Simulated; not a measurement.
# Pt2Cl6, r2SCAN: a self-consistent calculation at fixed positions

Program: an electronic-structure code (development build), plane waves with its own PAW datasets. The cell is a slab in vacuum. It was generated, and needn't be a real material.

## Input

Lengths are in Å, energies in eV and positions fractional. Keys for the starting density, mixing and convergence are left out.

```yaml
crystal:
  lattice:
    - [6.39502, 0.0, 0.0]
    - [-3.101774, 6.378079, 0.0]
    - [0.0, 0.0, 17.279049]
  atoms:
    - { symbol: Pt, position: [0.821098, 0.051346, 0.095898] }
    - { symbol: Pt, position: [0.168322, 0.694913, 0.262352] }
    - { symbol: Cl, position: [0.586444, 0.914681, 0.225743] }
    - { symbol: Cl, position: [0.041716, 0.870648, 0.132232] }
    - { symbol: Cl, position: [0.568145, 0.754892, 0.019924] }
    - { symbol: Cl, position: [0.777581, 0.531041, 0.283803] }
    - { symbol: Cl, position: [0.649871, 0.286616, 0.063948] }
    - { symbol: Cl, position: [0.115448, 0.374895, 0.174266] }
kpoints:
  mp_grid: { grid: [3, 3, 1], shift: [0.0, 0.0, 0.0] }
magnetization:
  spin_polarized: false
scf:
  occupations: { method: gaussian, width: 0.0211 }
  lower_state_search: "off"
hamiltonian:
  pseudopotentials: { kind: paw }
  xc: r2scan
basis:
  ecutwfc: 500
```

## Result

- Free energy: -31573.9518 eV per cell, -3946.7440 eV per atom (its zero depends on the PAW datasets)
- Energy extrapolated to zero smearing: -31573.9498 eV per cell
- Valence electrons: 78
- k-points at the start of the run: 5
- Spin: not polarised

Electrons near each atom are the smooth valence density's integral over a sphere (radii in Å: Pt 1.40, Cl 1.28). The spheres may overlap, only waves up to 11 Å⁻¹ are summed, and the values aren't ionic charges.

| Atom | Electrons |
|---|---|
| Pt 1 | 16.61 |
| Pt 2 | 16.58 |
| Cl 3 | 6.07 |
| Cl 4 | 6.12 |
| Cl 5 | 6.07 |
| Cl 6 | 6.16 |
| Cl 7 | 6.07 |
| Cl 8 | 6.06 |

Long-wave Fourier components of the smooth valence density, as the integral over the cell of the density times exp(-iG·r), in electrons:

| h k l | d, Å | Re | Im |
|---|---|---|---|
| 0 0 1 | 17.279 | 33.7 | -55.7 |
| 0 0 2 | 8.639 | -16.1 | -30.2 |
| 0 1 0 | 6.378 | 7.45 | 14.3 |
| 0 1 1 | 5.984 | 27.9 | -4.46 |
| 0 1 -1 | 5.984 | 0.52 | -2.21 |
| 0 0 3 | 5.760 | -2.11 | -0.28 |
| 1 0 0 | 5.751 | 11.3 | 11.0 |
| 1 -1 0 | 5.682 | -14.9 | 13.4 |
| 1 0 1 | 5.457 | 1.90 | 2.18 |
| 1 0 -1 | 5.457 | 0.48 | 28.3 |
| 1 -1 1 | 5.398 | 8.16 | 30.4 |
| 1 -1 -1 | 5.398 | -3.02 | -0.94 |
| 0 1 2 | 5.131 | 3.85 | -32.5 |
| 0 1 -2 | 5.131 | 19.3 | 1.72 |

This state isn't known to be the ground state.
